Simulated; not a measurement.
# Sb3CuHf2, PBEsol with spin-orbit coupling: a self-consistent calculation at fixed positions

Program: an electronic-structure code (development build), plane waves with its own PAW datasets. The cell is strained, with displaced atoms. It was generated, and needn't be a real material.

## Input

Lengths are in Å, energies in eV and positions fractional. Keys for the starting density, mixing and convergence are left out.

```yaml
crystal:
  lattice:
    - [3.802181, -0.038556, 0.0084]
    - [-0.038556, 3.844942, -0.000324]
    - [0.018409, -0.000709, 8.4316]
  atoms:
    - { symbol: Sb, position: [0.497467, 0.468682, 0.99948] }
    - { symbol: Cu, position: [0.007347, 0.00707, 0.997443], spin: 1, spin_axis: [0.00218, -8.0e-05, 1.0] }
    - { symbol: Hf, position: [0.01111, 0.500611, 0.730697] }
    - { symbol: Hf, position: [0.524839, 0.011557, 0.266239] }
    - { symbol: Sb, position: [0.966677, 0.449957, 0.383732] }
    - { symbol: Sb, position: [0.522686, 0.033919, 0.619706] }
kpoints:
  mp_grid: { grid: [5, 5, 2], shift: [0.5, 0.0, 0.0] }
magnetization:
  noncollinear: true
  spin_orbit: true
scf:
  occupations: { method: fermi_dirac }
hamiltonian:
  pseudopotentials: { kind: paw_fr }
  xc: pbesol
basis:
  ecutwfc: 420
```

## Result

- Free energy: -57054.6150 eV per cell, -9509.1025 eV per atom (its zero depends on the PAW datasets)
- Energy extrapolated to zero smearing: -57054.5551 eV per cell
- Valence electrons: 116
- k-points at the start of the run: 50
- Spin: spinor wavefunctions, with every site's spin moment under 0.01 μB

Electrons near each atom are the smooth valence density's integral over a sphere (radii in Å: Sb 1.40, Cu 1.40, Hf 1.40). The spheres may overlap, only waves up to 11 Å⁻¹ are summed, and the values aren't ionic charges.

| Atom | Electrons |
|---|---|
| Sb 1 | 13.35 |
| Cu 2 | 18.63 |
| Hf 3 | 24.07 |
| Hf 4 | 24.11 |
| Sb 5 | 13.42 |
| Sb 6 | 13.39 |

Long-wave Fourier components of the smooth valence density, as its integral over the cell times exp(-iG·r), in electrons:

| h k l | d, Å | Re | Im |
|---|---|---|---|
| 0 0 1 | 8.431 | 6.24 | 0.51 |
| 0 0 2 | 4.216 | -11.0 | -0.22 |
| 0 1 0 | 3.844 | 5.78 | -9.74 |
| 1 0 0 | 3.802 | 5.44 | 4.51 |
| 0 1 -1 | 3.498 | 8.07 | 25.9 |
| 0 1 1 | 3.498 | 3.94 | -23.2 |
| 1 0 1 | 3.471 | 9.74 | 20.8 |
| 1 0 -1 | 3.460 | 0.39 | -27.9 |
| 0 1 -2 | 2.841 | 4.30 | 6.97 |
| 0 1 2 | 2.841 | 6.55 | -9.99 |
| 1 0 2 | 2.829 | 4.68 | 7.65 |
| 1 0 -2 | 2.817 | 7.38 | -11.5 |
| 0 0 3 | 2.811 | 43.6 | 0.74 |
| 1 -1 0 | 2.731 | -26.7 | 1.22 |

This state isn't known to be the ground state.
